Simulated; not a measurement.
# Cu2Te4, a composed functional: a self-consistent calculation at fixed positions

Program: an electronic-structure code (development build), plane waves with its own PAW datasets. The cell is a known structure type with other elements put in, at an estimated volume. It was generated, and needn't be a real material.

## Input

Lengths are in Å, energies in eV and positions fractional. Keys for the starting density, mixing and convergence are left out.

```yaml
crystal:
  lattice:
    - [3.924739, 0.0, 0.0]
    - [0.0, 5.445078, 0.0]
    - [0.0, 0.0, 6.383181]
  atoms:
    - { symbol: Cu, position: [0.0, 0.0, 0.0], spin: 1.0 }
    - { symbol: Cu, position: [0.5, 0.5, 0.5], spin: 1.0 }
    - { symbol: Te, position: [0.0, 0.22, 0.36] }
    - { symbol: Te, position: [0.5, 0.28, 0.86] }
    - { symbol: Te, position: [0.0, 0.78, 0.64] }
    - { symbol: Te, position: [0.5, 0.72, 0.14] }
kpoints:
  mp_grid: { grid: [3, 2, 2], shift: [0, 0, 0] }
magnetization:
  spin_polarized: true
scf:
  occupations: { method: fermi_dirac, width: 0.0356 }
hamiltonian:
  pseudopotentials: { kind: paw }
  xc: { exchange: pbe, correlation: pbe, exx: { coeff: 0.405 } }
basis:
  ecutwfc: 420
```

## Result

The hybrid ran on the mesh above. Its free energy and density were then corrected to a 5×4×3 mesh, by adding the change that a PBE run showed between the two meshes.

- Free energy: -41189.9200 eV per cell, -6864.9867 eV per atom (its zero depends on the PAW datasets)
- Valence electrons: 102
- k-points at the start of the run: 8
- Spin: collinear
- Total spin moment of the cell: about 0.2 μB

Electrons near each atom are the smooth valence density's integral over a sphere (radii in Å: Cu 1.40, Te 1.40). The spheres may overlap, only waves up to 11 Å⁻¹ are summed, and the values aren't ionic charges. The spin moments are the program's own, from other spheres that don't overlap.

| Atom | Electrons | Spin moment, μB |
|---|---|---|
| Cu 1 | 18.78 | 0.01 |
| Cu 2 | 18.78 | 0.01 |
| Te 3 | 14.08 | 0.02 |
| Te 4 | 14.08 | 0.02 |
| Te 5 | 14.08 | 0.02 |
| Te 6 | 14.08 | 0.02 |

Long-wave Fourier components of the smooth valence density, as the integral over the cell of the density times exp(-iG·r), in electrons:

| h k l | d, Å | Re | Im |
|---|---|---|---|
| 0 1 1 | 4.143 | 27.2 | 0.00 |
| 0 1 -1 | 4.143 | 27.2 | 0.00 |
| 1 0 1 | 3.343 | 4.65 | 0.00 |
| 1 0 -1 | 3.343 | 4.65 | 0.00 |
| 0 0 2 | 3.192 | 22.8 | 0.00 |
| 1 1 0 | 3.184 | 37.4 | 0.00 |
| 1 -1 0 | 3.184 | 37.4 | 0.00 |
| 1 1 1 | 2.849 | -26.9 | 0.00 |
| 1 1 -1 | 2.849 | 26.9 | 0.00 |
| 1 -1 1 | 2.849 | 26.9 | 0.00 |
| 1 -1 -1 | 2.849 | -26.9 | 0.00 |
| 0 1 2 | 2.753 | 33.4 | 0.00 |
| 0 1 -2 | 2.753 | -33.4 | 0.00 |
| 0 2 0 | 2.723 | -3.99 | 0.00 |

This state isn't known to be the ground state. The atoms' spin moments are those before the correction to the finer mesh.
